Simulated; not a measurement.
# YRu2Si2, PBE: a self-consistent calculation at fixed positions

Program: an electronic-structure code (development build), plane waves with its own PAW datasets. The cell is a known structure type with other elements put in, then strained and with its atoms displaced. It was generated, and needn't be a real material.

## Input

Lengths are in Å, energies in eV and positions fractional. Keys for the starting density, mixing and convergence are left out.

```yaml
crystal:
  lattice:
    - [-0.001158, 4.201227, 0.045047]
    - [4.243397, -0.001158, -0.009]
    - [2.13136, 2.048782, -4.817093]
  atoms:
    - { symbol: "Y", position: [0.012015, 0.08727, 0.980339] }
    - { symbol: Ru, position: [0.767981, 0.206575, 0.476153] }
    - { symbol: Ru, position: [0.214748, 0.697283, 0.549285] }
    - { symbol: Si, position: [0.292344, 0.368666, 0.300414] }
    - { symbol: Si, position: [0.712544, 0.634615, 0.700477] }
kpoints:
  mp_grid: { grid: [5, 5, 4], shift: [0.5, 0.0, 0.0] }
magnetization:
  spin_polarized: false
scf:
  occupations: { method: fermi_dirac }
  lower_state_search: "off"
hamiltonian:
  pseudopotentials: { kind: paw }
  xc: pbe
basis:
  ecutwfc: 420
```

## Result

- Free energy: -16878.8813 eV per cell, -3375.7763 eV per atom (its zero depends on the PAW datasets)
- Energy extrapolated to zero smearing: -16878.8440 eV per cell
- Valence electrons: 51
- k-points at the start of the run: 51
- Spin: not polarised

Electrons near each atom are the smooth valence density's integral over a sphere (radii in Å: Y 1.40, Ru 1.40, Si 1.40). The spheres may overlap, only waves up to 11 Å⁻¹ are summed, and the values aren't ionic charges.

| Atom | Electrons |
|---|---|
| Y 1 | 8.92 |
| Ru 2 | 15.68 |
| Ru 3 | 15.80 |
| Si 4 | 4.20 |
| Si 5 | 4.71 |

Long-wave Fourier components of the smooth valence density, as its integral over the cell times exp(-iG·r), in electrons:

| h k l | d, Å | Re | Im |
|---|---|---|---|
| 0 0 1 | 4.834 | -19.1 | 3.04 |
| 0 1 1 | 3.892 | -0.37 | -3.87 |
| 1 0 0 | 3.883 | 9.87 | -0.27 |
| 0 1 0 | 3.880 | 2.51 | -3.74 |
| 1 0 1 | 3.823 | 4.97 | 0.35 |
| 1 -1 0 | 2.986 | -12.1 | 7.16 |
| 1 1 1 | 2.985 | -12.0 | -7.97 |
| 1 0 -1 | 2.584 | -0.94 | -1.75 |
| 0 1 2 | 2.572 | 12.2 | -0.28 |
| 0 1 -1 | 2.561 | 8.40 | -1.07 |
| 1 -1 -1 | 2.561 | 18.2 | -1.11 |
| 1 1 0 | 2.554 | 17.7 | 3.18 |
| 1 0 2 | 2.531 | 0.44 | 1.15 |
| 1 1 2 | 2.526 | 19.2 | 1.58 |

This state isn't known to be the ground state.
